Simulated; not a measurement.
# WHCl4SrO6SiP, revPBE: a self-consistent calculation at fixed positions

Program: an electronic-structure code (development build), plane waves with its own PAW datasets. The cell is a stack of two films. It was generated, and needn't be a real material.

## Input

Lengths are in Å, energies in eV and positions fractional. Keys for the starting density, mixing and convergence are left out.

```yaml
crystal:
  lattice:
    - [4.407301, 0.004219, -0.053411]
    - [-2.197611, 6.345764, 0.149715]
    - [-0.112942, 0.181711, 9.449863]
  atoms:
    - { symbol: W, position: [0.010085, 0.529001, 0.051372] }
    - { symbol: H, position: [0.547676, 0.532666, 0.051899] }
    - { symbol: Cl, position: [0.393407, 0.19192, 0.50344] }
    - { symbol: Cl, position: [0.674439, 0.710996, 0.426232] }
    - { symbol: Cl, position: [0.239002, 0.853715, 0.161961] }
    - { symbol: Cl, position: [0.965827, 0.330552, 0.232475] }
    - { symbol: Sr, position: [0.750909, 0.234842, 0.759175] }
    - { symbol: O, position: [0.053502, 0.03802, 0.88887] }
    - { symbol: O, position: [0.849249, 0.803252, 0.633153] }
    - { symbol: O, position: [0.397621, 0.888507, 0.728267] }
    - { symbol: O, position: [0.648575, 0.665965, 0.878269] }
    - { symbol: O, position: [0.463841, 0.419814, 0.62876] }
    - { symbol: O, position: [0.10441, 0.579024, 0.774493] }
    - { symbol: Si, position: [0.459914, 0.662019, 0.695774] }
    - { symbol: P, position: [0.046318, 0.804824, 0.820355] }
kpoints:
  mp_grid: { grid: [4, 3, 2], shift: [0.0, 0.5, 0.5] }
magnetization:
  spin_polarized: false
scf:
  occupations: { method: cold, width: 0.014 }
  lower_state_search: "off"
hamiltonian:
  pseudopotentials: { kind: paw }
  xc: revpbe
basis:
  ecutwfc: 420
```

## Result

- Free energy: -23091.4224 eV per cell, -1539.4282 eV per atom (its zero depends on the PAW datasets)
- Energy extrapolated to zero smearing: -23091.4223 eV per cell
- Valence electrons: 98
- k-points at the start of the run: 12
- Spin: not polarised

Electrons near each atom are the smooth valence density's integral over a sphere (radii in Å: W 1.40, H 0.66, Cl 1.28, Sr 1.40, O 0.95, Si 1.40, P 1.39). The spheres may overlap, only waves up to 11 Å⁻¹ are summed, and the values aren't ionic charges.

| Atom | Electrons |
|---|---|
| W 1 | 12.31 |
| H 2 | 0.58 |
| Cl 3 | 6.12 |
| Cl 4 | 6.09 |
| Cl 5 | 6.14 |
| Cl 6 | 6.35 |
| Sr 7 | 8.18 |
| O 8 | 5.67 |
| O 9 | 5.69 |
| O 10 | 5.96 |
| O 11 | 5.71 |
| O 12 | 5.69 |
| O 13 | 5.97 |
| Si 14 | 6.28 |
| P 15 | 7.18 |

Long-wave Fourier components of the smooth valence density, as its integral over the cell times exp(-iG·r), in electrons:

| h k l | d, Å | Re | Im |
|---|---|---|---|
| 0 0 1 | 9.443 | 6.95 | 24.8 |
| 0 1 0 | 6.344 | -11.3 | 12.7 |
| 0 1 1 | 5.363 | -12.1 | 8.74 |
| 0 1 -1 | 5.174 | -0.65 | 1.49 |
| 0 0 2 | 4.721 | -10.5 | -6.60 |
| 1 0 0 | 4.166 | 8.35 | 1.54 |
| 1 -1 0 | 4.159 | -4.77 | -6.37 |
| 0 1 2 | 3.860 | -6.14 | 6.58 |
| 1 -1 -1 | 3.857 | -16.9 | -3.42 |
| 1 0 -1 | 3.826 | 23.4 | 2.45 |
| 1 0 1 | 3.797 | 15.4 | -9.93 |
| 1 -1 1 | 3.757 | -12.4 | 6.57 |
| 0 1 -2 | 3.719 | -3.47 | -6.93 |
| 1 -1 -2 | 3.177 | 19.3 | -16.1 |

This state isn't known to be the ground state.
